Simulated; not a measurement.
# V2Cl2O2, PBEsol with spin-orbit coupling: a self-consistent calculation at fixed positions

Program: an electronic-structure code (development build), plane waves with its own PAW datasets. The cell is strained, with displaced atoms. It was generated, and needn't be a real material.

## Input

Lengths are in Å, energies in eV and positions fractional. Keys for the starting density, mixing and convergence are left out.

```yaml
crystal:
  lattice:
    - [3.697564, -0.015521, -0.005717]
    - [-0.01355, 3.236008, 0.000792]
    - [-0.011963, 0.001899, 7.715117]
  atoms:
    - { symbol: V, position: [0.978898, 0.503183, 0.100525], spin: 2, spin_axis: [-0.00155, 0.00025, 1.0] }
    - { symbol: V, position: [0.496695, 0.047874, 0.85714], spin: -2, spin_axis: [-0.00155, 0.00025, 1.0] }
    - { symbol: Cl, position: [0.008813, 0.986615, 0.350011] }
    - { symbol: Cl, position: [0.517981, 0.529184, 0.678899] }
    - { symbol: O, position: [0.947404, 0.020532, 0.958573] }
    - { symbol: O, position: [0.516589, 0.536216, 0.068897] }
kpoints:
  mp_grid: { grid: [5, 6, 3], shift: [0.5, 0.5, 0.5] }
magnetization:
  noncollinear: true
  spin_orbit: true
scf:
  occupations: { method: cold, width: 0.1419 }
hamiltonian:
  pseudopotentials: { kind: paw_fr }
  xc: pbesol
basis:
  ecutwfc: 420
```

## Result

- Free energy: -9018.4720 eV per cell, -1503.0787 eV per atom (its zero depends on the PAW datasets)
- Energy extrapolated to zero smearing: -9018.4695 eV per cell
- Valence electrons: 52
- k-points at the start of the run: 90
- Spin: spinor wavefunctions
- Total spin moment of the cell: about (0.0, 0.0, -0.6) μB

Electrons near each atom are the smooth valence density's integral over a sphere (radii in Å: V 1.40, Cl 1.28, O 0.95). The spheres may overlap, only waves up to 11 Å⁻¹ are summed, and the values aren't ionic charges. The spin moments are the program's own, under a smooth weight round each atom that overlaps its neighbours', so an atom can show some of a neighbour's spin and they needn't add up to the total.

| Atom | Electrons | Spin moment (x, y, z), μB |
|---|---|---|
| V 1 | 13.24 | -0.01, 0.00, 1.27 |
| V 2 | 12.99 | 0.00, 0.00, -1.70 |
| Cl 3 | 6.19 | 0.00, 0.00, 0.03 |
| Cl 4 | 6.46 | 0.00, 0.00, -0.16 |
| O 5 | 5.81 | 0.00, 0.00, 0.01 |
| O 6 | 5.76 | 0.00, 0.00, 0.09 |

Long-wave Fourier components of the smooth valence density, as its integral over the cell times exp(-iG·r), in electrons:

| h k l | d, Å | Re | Im |
|---|---|---|---|
| 0 0 1 | 7.715 | 21.3 | 1.85 |
| 0 0 2 | 3.857 | 4.01 | -0.11 |
| 1 0 0 | 3.697 | -0.39 | 3.46 |
| 1 0 -1 | 3.338 | 0.88 | 18.5 |
| 1 0 1 | 3.330 | 0.99 | -13.1 |
| 0 1 0 | 3.236 | -0.21 | -0.94 |
| 0 1 1 | 2.985 | 0.28 | 6.56 |
| 0 1 -1 | 2.984 | -4.23 | -9.52 |
| 1 0 -2 | 2.673 | 4.56 | 6.26 |
| 1 0 2 | 2.665 | 6.89 | -3.06 |
| 0 0 3 | 2.572 | 0.10 | -6.29 |
| 0 1 2 | 2.480 | 1.25 | 22.7 |
| 0 1 -2 | 2.479 | -5.28 | -22.2 |
| 1 -1 0 | 2.445 | -1.68 | -1.33 |

This state isn't known to be the ground state.
